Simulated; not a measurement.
# Se8Ce4Cu4, r2SCAN: a self-consistent calculation at fixed positions

Program: an electronic-structure code (development build), plane waves with its own PAW datasets. The cell is a known structure type with other elements put in, then strained and with its atoms displaced. It was generated, and needn't be a real material.

## Input

Lengths are in Å, energies in eV and positions fractional. Keys for the starting density, mixing and convergence are left out.

```yaml
crystal:
  lattice:
    - [6.809117, -0.018245, 0.019573]
    - [-0.0203, 7.599788, -0.013508]
    - [-0.928346, -0.010183, 7.11901]
  atoms:
    - { symbol: Se, position: [0.592808, 0.264681, 0.002685] }
    - { symbol: Se, position: [0.407892, 0.797092, 0.503806] }
    - { symbol: Se, position: [0.420478, 0.722557, 0.997332] }
    - { symbol: Se, position: [0.576666, 0.216986, 0.501137] }
    - { symbol: Ce, position: [0.314361, 0.04535, 0.175169] }
    - { symbol: Ce, position: [0.689476, 0.548867, 0.294329] }
    - { symbol: Ce, position: [0.697813, 0.940089, 0.798899] }
    - { symbol: Ce, position: [0.311414, 0.443684, 0.692697] }
    - { symbol: Se, position: [0.117663, 0.39298, 0.281765] }
    - { symbol: Se, position: [0.901108, 0.873039, 0.20772] }
    - { symbol: Se, position: [0.908996, 0.615546, 0.720076] }
    - { symbol: Se, position: [0.077559, 0.114168, 0.780536] }
    - { symbol: Cu, position: [0.077184, 0.647077, 0.062165] }
    - { symbol: Cu, position: [0.928849, 0.16464, 0.450443] }
    - { symbol: Cu, position: [0.934891, 0.337699, 0.944658] }
    - { symbol: Cu, position: [0.068867, 0.832466, 0.538641] }
kpoints:
  mp_grid: { grid: [3, 3, 3], shift: [0.5, 0.5, 0.0] }
magnetization:
  spin_polarized: false
scf:
  occupations: { method: gaussian, width: 0.1692 }
hamiltonian:
  pseudopotentials: { kind: paw }
  xc: r2scan
basis:
  ecutwfc: 500
```

## Result

- Free energy: -96729.8866 eV per cell, -6045.6179 eV per atom (its zero depends on the PAW datasets)
- Energy extrapolated to zero smearing: -96729.5924 eV per cell
- Valence electrons: 252
- k-points at the start of the run: 14
- Spin: not polarised

Electrons near each atom are the smooth valence density's integral over a sphere (radii in Å: Se 1.40, Ce 1.40, Cu 1.40). The spheres may overlap, only waves up to 11 Å⁻¹ are summed, and the values aren't ionic charges.

| Atom | Electrons |
|---|---|
| Se 1 | 15.20 |
| Se 2 | 15.19 |
| Se 3 | 15.23 |
| Se 4 | 15.19 |
| Ce 5 | 9.26 |
| Ce 6 | 9.22 |
| Ce 7 | 9.27 |
| Ce 8 | 9.23 |
| Se 9 | 15.15 |
| Se 10 | 15.16 |
| Se 11 | 15.17 |
| Se 12 | 15.21 |
| Cu 13 | 18.58 |
| Cu 14 | 18.40 |
| Cu 15 | 18.54 |
| Cu 16 | 18.52 |

Long-wave Fourier components of the smooth valence density, as its integral over the cell times exp(-iG·r), in electrons:

| h k l | d, Å | Re | Im |
|---|---|---|---|
| 0 1 0 | 7.600 | 0.18 | 0.62 |
| 0 0 1 | 7.122 | 1.22 | -0.80 |
| 1 0 0 | 6.754 | 48.1 | -1.15 |
| 1 0 -1 | 5.243 | 2.97 | 0.77 |
| 0 1 -1 | 5.206 | -28.3 | -2.58 |
| 0 1 1 | 5.187 | -23.2 | 1.99 |
| 1 -1 0 | 5.063 | -25.8 | 2.45 |
| 1 1 0 | 5.034 | 17.9 | 4.17 |
| 1 0 1 | 4.618 | -3.09 | 3.03 |
| 1 -1 -1 | 4.319 | -16.6 | 3.08 |
| 1 1 -1 | 4.312 | -25.8 | -3.35 |
| 1 -1 1 | 3.957 | -16.9 | 4.15 |
| 1 1 1 | 3.936 | -10.4 | -0.26 |
| 0 2 0 | 3.800 | -47.8 | -0.12 |

This state isn't known to be the ground state.
